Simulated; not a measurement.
# F10CrHgO4S4, PBE: a self-consistent calculation at fixed positions

Program: an electronic-structure code (development build), plane waves with its own PAW datasets. The cell is a stack of two films. It was generated, and needn't be a real material.

## Input

Lengths are in Å, energies in eV and positions fractional. Keys for the starting density, mixing and convergence are left out.

```yaml
crystal:
  lattice:
    - [4.493382, -0.055167, 0.021531]
    - [-1.341076, 5.11782, 0.095619]
    - [0.060489, 0.253175, 11.857821]
  atoms:
    - { symbol: F, position: [0.374942, 0.206266, 0.166155] }
    - { symbol: F, position: [0.828282, 0.290037, 0.036181] }
    - { symbol: F, position: [0.775391, 0.113775, 0.283191] }
    - { symbol: F, position: [0.267477, 0.504907, 0.334262] }
    - { symbol: F, position: [0.421364, 0.7098, 0.097026] }
    - { symbol: F, position: [0.844997, 0.625591, 0.191982] }
    - { symbol: Cr, position: [0.650394, 0.512233, 0.060247] }
    - { symbol: Hg, position: [0.301622, 0.853832, 0.249523] }
    - { symbol: O, position: [0.60005, 0.508795, 0.656917] }
    - { symbol: O, position: [0.147088, 0.996329, 0.880273] }
    - { symbol: O, position: [0.666457, 0.839015, 0.958515] }
    - { symbol: O, position: [0.126959, 0.325543, 0.580534] }
    - { symbol: F, position: [0.141965, 0.487259, 0.776927] }
    - { symbol: F, position: [0.625483, 0.944062, 0.756878] }
    - { symbol: F, position: [0.151389, 0.866943, 0.484703] }
    - { symbol: F, position: [0.596919, 0.379246, 0.461276] }
    - { symbol: S, position: [0.128919, 0.626824, 0.669399] }
    - { symbol: S, position: [0.663414, 0.140411, 0.869558] }
    - { symbol: S, position: [0.14593, 0.719839, 0.956851] }
    - { symbol: S, position: [0.624688, 0.215424, 0.56926] }
kpoints:
  mp_grid: { grid: [4, 4, 2], shift: [0.0, 0.0, 0.5] }
magnetization:
  spin_polarized: false
scf:
  occupations: { method: fermi_dirac }
  lower_state_search: "off"
hamiltonian:
  pseudopotentials: { kind: paw }
  xc: pbe
basis:
  ecutwfc: 420
```

## Result

- Free energy: -31124.7369 eV per cell, -1556.2368 eV per atom (its zero depends on the PAW datasets)
- Energy extrapolated to zero smearing: -31124.5214 eV per cell
- Valence electrons: 152
- k-points at the start of the run: 16
- Spin: not polarised

Electrons near each atom are the smooth valence density's integral over a sphere (radii in Å: F 0.96, Cr 1.40, Hg 1.40, O 0.95, S 1.32). The spheres may overlap, only waves up to 11 Å⁻¹ are summed, and the values aren't ionic charges.

| Atom | Electrons |
|---|---|
| F 1 | 6.68 |
| F 2 | 6.81 |
| F 3 | 6.55 |
| F 4 | 6.60 |
| F 5 | 6.85 |
| F 6 | 6.68 |
| Cr 7 | 15.38 |
| Hg 8 | 18.62 |
| O 9 | 5.41 |
| O 10 | 5.56 |
| O 11 | 5.57 |
| O 12 | 5.38 |
| F 13 | 6.92 |
| F 14 | 6.70 |
| F 15 | 6.54 |
| F 16 | 6.75 |
| S 17 | 6.43 |
| S 18 | 5.50 |
| S 19 | 5.59 |
| S 20 | 5.88 |

Long-wave Fourier components of the smooth valence density, as its integral over the cell times exp(-iG·r), in electrons:

| h k l | d, Å | Re | Im |
|---|---|---|---|
| 0 0 1 | 11.850 | 16.7 | -17.6 |
| 0 0 2 | 5.925 | -8.07 | -13.8 |
| 0 1 0 | 5.098 | -9.45 | 10.6 |
| 0 1 1 | 4.755 | 9.65 | 8.81 |
| 0 1 -1 | 4.614 | -8.20 | 12.7 |
| 1 0 0 | 4.332 | -15.9 | -4.73 |
| 1 0 1 | 4.096 | -14.2 | 24.7 |
| 1 0 -1 | 4.042 | 2.73 | 4.65 |
| 0 0 3 | 3.950 | -0.95 | 7.37 |
| 0 1 2 | 3.946 | -14.3 | 9.82 |
| 1 -1 0 | 3.843 | -20.1 | -7.23 |
| 0 1 -2 | 3.787 | -11.1 | -30.5 |
| 1 -1 -1 | 3.670 | 14.0 | -4.79 |
| 1 -1 1 | 3.642 | -12.5 | 7.70 |

This state isn't known to be the ground state.
